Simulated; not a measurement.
# TbIrO6Ba2, a composed functional: a self-consistent calculation at fixed positions

Program: an electronic-structure code (development build), plane waves with its own PAW datasets. The cell is a slab in vacuum. It was generated, and needn't be a real material.

## Input

Lengths are in Å, energies in eV and positions fractional. Keys for the starting density, mixing and convergence are left out.

```yaml
crystal:
  lattice:
    - [5.85815, 0.0, 0.0]
    - [-2.915504, 5.016601, 0.0]
    - [0.0, 0.0, 20.61678746]
  atoms:
    - { symbol: Tb, position: [0.451296, 0.543206, 0.41228538] }
    - { symbol: Ir, position: [0.793432, 0.206973, 0.53025538] }
    - { symbol: O, position: [0.111037, 0.373199, 0.476117] }
    - { symbol: O, position: [0.953522, 0.508686, 0.58385826] }
    - { symbol: O, position: [0.472804, 0.043252, 0.58311912] }
    - { symbol: O, position: [0.639563, 0.890071, 0.47585736] }
    - { symbol: O, position: [0.947855, 0.047688, 0.58557671] }
    - { symbol: O, position: [0.626533, 0.358525, 0.47394014] }
    - { symbol: Ba, position: [0.466312, 0.540936, 0.58771462] }
    - { symbol: Ba, position: [0.125313, 0.874253, 0.4739945] }
kpoints:
  mp_grid: { grid: [4, 4, 1], shift: [0.0, 0.5, 0.0] }
magnetization:
  spin_polarized: false
scf:
  occupations: { method: fermi_dirac, width: 0.0542 }
  lower_state_search: standard
hamiltonian:
  pseudopotentials: { kind: paw }
  xc: { exchange: r2scan, correlation: pbe }
efield:
  axis: 3
  dipole_correction: true
basis:
  ecutwfc: 500
```

## Result

- Free energy: -37239.1665 eV per cell, -3723.9166 eV per atom (its zero depends on the PAW datasets)
- Energy extrapolated to zero smearing: -37239.0949 eV per cell
- Valence electrons: 92
- k-points at the start of the run: 8
- Spin: not polarised

Electrons near each atom are the smooth valence density's integral over a sphere (radii in Å: Tb 1.40, Ir 1.40, O 0.95, Ba 1.40). The spheres may overlap, only waves up to 11 Å⁻¹ are summed, and the values aren't ionic charges.

| Atom | Electrons |
|---|---|
| Tb 1 | 16.98 |
| Ir 2 | 16.77 |
| O 3 | 5.75 |
| O 4 | 5.65 |
| O 5 | 5.61 |
| O 6 | 5.76 |
| O 7 | 5.61 |
| O 8 | 5.73 |
| Ba 9 | 7.32 |
| Ba 10 | 7.35 |

Long-wave Fourier components of the smooth valence density, as the integral over the cell of the density times exp(-iG·r), in electrons:

| h k l | d, Å | Re | Im |
|---|---|---|---|
| 0 0 1 | 20.617 | -83.5 | 3.26 |
| 0 0 2 | 10.308 | 61.3 | -5.35 |
| 0 0 3 | 6.872 | -32.9 | 5.20 |
| 0 0 4 | 5.154 | 7.14 | -2.65 |
| 1 0 0 | 5.065 | -10.6 | 9.70 |
| 1 -1 0 | 5.053 | -0.04 | 16.3 |
| 0 1 0 | 5.017 | -10.6 | -10.4 |
| 1 0 1 | 4.919 | 3.11 | -2.41 |
| 1 0 -1 | 4.919 | 13.7 | -17.5 |
| 1 -1 1 | 4.908 | 3.56 | -23.1 |
| 1 -1 -1 | 4.908 | -0.05 | -6.12 |
| 0 1 1 | 4.874 | 13.3 | 18.1 |
| 0 1 -1 | 4.874 | 3.27 | 2.94 |
| 1 0 2 | 4.546 | 6.76 | -2.42 |

This state isn't known to be the ground state. Spin polarisation was switched off, and a magnetic state may lie much lower.
